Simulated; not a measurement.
# UO2F2, a composed functional: a self-consistent calculation at fixed positions

Program: an electronic-structure code (development build), plane waves with its own PAW datasets. The cell matches entry 9009152 of the Crystallography Open Database, at 1.000 times its volume per atom.

## Input

Lengths are in Å, energies in eV and positions fractional. Keys for the starting density, mixing and convergence are left out.

```yaml
crystal:
  lattice:
    - [2.103, 1.21417, 5.23067]
    - [-2.103, 1.21417, 5.23067]
    - [0.0, -2.42834, 5.23067]
  atoms:
    - { symbol: U, position: [0.0, 0.0, 0.0] }
    - { symbol: O, position: [0.122, 0.122, 0.122] }
    - { symbol: O, position: [0.878, 0.878, 0.878] }
    - { symbol: F, position: [0.294, 0.294, 0.294] }
    - { symbol: F, position: [0.706, 0.706, 0.706] }
kpoints:
  mp_grid: { grid: [3, 3, 3], shift: [0, 0, 0] }
magnetization:
  spin_polarized: false
scf:
  occupations: { method: gaussian, width: 0.1897 }
hamiltonian:
  pseudopotentials: { kind: paw }
  xc:
    exchange: pbe
    correlation: pbe
    exx: { coeff: 0.417, omega: 0.331 }
basis:
  ecutwfc: 420
```

## Result

The hybrid ran on the mesh above. Its free energy and density were then corrected to a 5×5×5 mesh, by adding the change that a PBE run showed between the two meshes.

- Free energy: -16844.0134 eV per cell, -3368.8027 eV per atom (its zero depends on the PAW datasets)
- Valence electrons: 40
- k-points at the start of the run: 6
- Spin: not polarised

Electrons near each atom are the smooth valence density's integral over a sphere (radii in Å: U 1.40, O 0.95, F 0.96). The spheres may overlap, only waves up to 11 Å⁻¹ are summed, and the values aren't ionic charges.

| Atom | Electrons |
|---|---|
| U 1 | 11.13 |
| O 2 | 5.65 |
| O 3 | 5.65 |
| F 4 | 6.76 |
| F 5 | 6.76 |

Long-wave Fourier components of the smooth valence density, as the integral over the cell of the density times exp(-iG·r), in electrons:

| h k l | d, Å | Re | Im |
|---|---|---|---|
| 1 1 1 | 5.231 | 11.6 | 0.00 |
| 1 0 0 | 3.548 | 10.6 | 0.00 |
| 0 0 1 | 3.548 | 10.6 | 0.00 |
| 0 1 0 | 3.548 | 10.6 | 0.00 |
| 1 0 1 | 3.304 | -3.31 | 0.00 |
| 0 1 1 | 3.304 | -3.31 | 0.00 |
| 1 1 0 | 3.304 | -3.31 | 0.00 |
| 2 1 1 | 2.669 | 0.72 | 0.00 |
| 1 1 2 | 2.669 | 0.72 | 0.00 |
| 1 2 1 | 2.669 | 0.72 | 0.00 |
| 2 2 2 | 2.615 | 3.74 | 0.00 |
| 2 1 2 | 2.378 | -11.9 | 0.00 |
| 1 2 2 | 2.378 | -11.9 | 0.00 |
| 2 2 1 | 2.378 | -11.9 | 0.00 |

This state isn't known to be the ground state.
